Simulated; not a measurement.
# Ni2Sb2, a composed functional: a self-consistent calculation at fixed positions

Program: an electronic-structure code (development build), plane waves with its own PAW datasets. The cell is a known structure type with other elements put in, at an estimated volume. It was generated, and needn't be a real material.

## Input

Lengths are in Å, energies in eV and positions fractional. Keys for the starting density, mixing and convergence are left out.

```yaml
crystal:
  lattice:
    - [2.018379, 3.49593, 0.0]
    - [-2.018379, 3.49593, 0.0]
    - [0.0, 0.0, 5.34846]
  atoms:
    - { symbol: Ni, position: [0.0, 0.0, 0.0] }
    - { symbol: Ni, position: [0.0, 0.0, 0.5] }
    - { symbol: Sb, position: [0.33333, 0.33334, 0.25] }
    - { symbol: Sb, position: [0.66666, 0.66667, 0.75] }
kpoints:
  mp_grid: { grid: [5, 5, 4], shift: [0.0, 0.0, 0.5] }
magnetization:
  spin_polarized: false
scf:
  occupations: { method: fermi_dirac }
  lower_state_search: "off"
hamiltonian:
  pseudopotentials: { kind: paw }
  xc: { exchange: b88, correlation: pbe }
basis:
  ecutwfc: 420
```

## Result

- Free energy: -24707.1093 eV per cell, -6176.7773 eV per atom (its zero depends on the PAW datasets)
- Energy extrapolated to zero smearing: -24707.0702 eV per cell
- Valence electrons: 66
- k-points at the start of the run: 10
- Spin: not polarised

Electrons near each atom are the smooth valence density's integral over a sphere (radii in Å: Ni 1.38, Sb 1.40). The spheres may overlap, only waves up to 11 Å⁻¹ are summed, and the values aren't ionic charges.

| Atom | Electrons |
|---|---|
| Ni 1 | 17.67 |
| Ni 2 | 17.67 |
| Sb 3 | 13.12 |
| Sb 4 | 13.12 |

Long-wave Fourier components of the smooth valence density, as its integral over the cell times exp(-iG·r), in electrons:

| h k l | d, Å | Re | Im |
|---|---|---|---|
| 0 1 0 | 3.496 | 19.2 | 0.00 |
| 1 0 0 | 3.496 | 19.2 | 0.00 |
| 1 1 0 | 3.496 | 19.2 | 0.00 |
| 0 1 1 | 2.926 | -15.0 | 0.00 |
| 0 1 -1 | 2.926 | 15.0 | 0.00 |
| 1 0 1 | 2.926 | -15.0 | 0.00 |
| 1 0 -1 | 2.926 | 15.0 | 0.00 |
| 1 1 1 | 2.926 | 15.0 | 0.00 |
| 1 1 -1 | 2.926 | -15.0 | 0.00 |
| 0 0 2 | 2.674 | 9.65 | 0.00 |
| 0 1 2 | 2.124 | 28.3 | 0.00 |
| 0 1 -2 | 2.124 | 28.3 | 0.00 |
| 1 0 2 | 2.124 | 28.3 | 0.00 |
| 1 0 -2 | 2.124 | 28.3 | 0.00 |

This state isn't known to be the ground state.
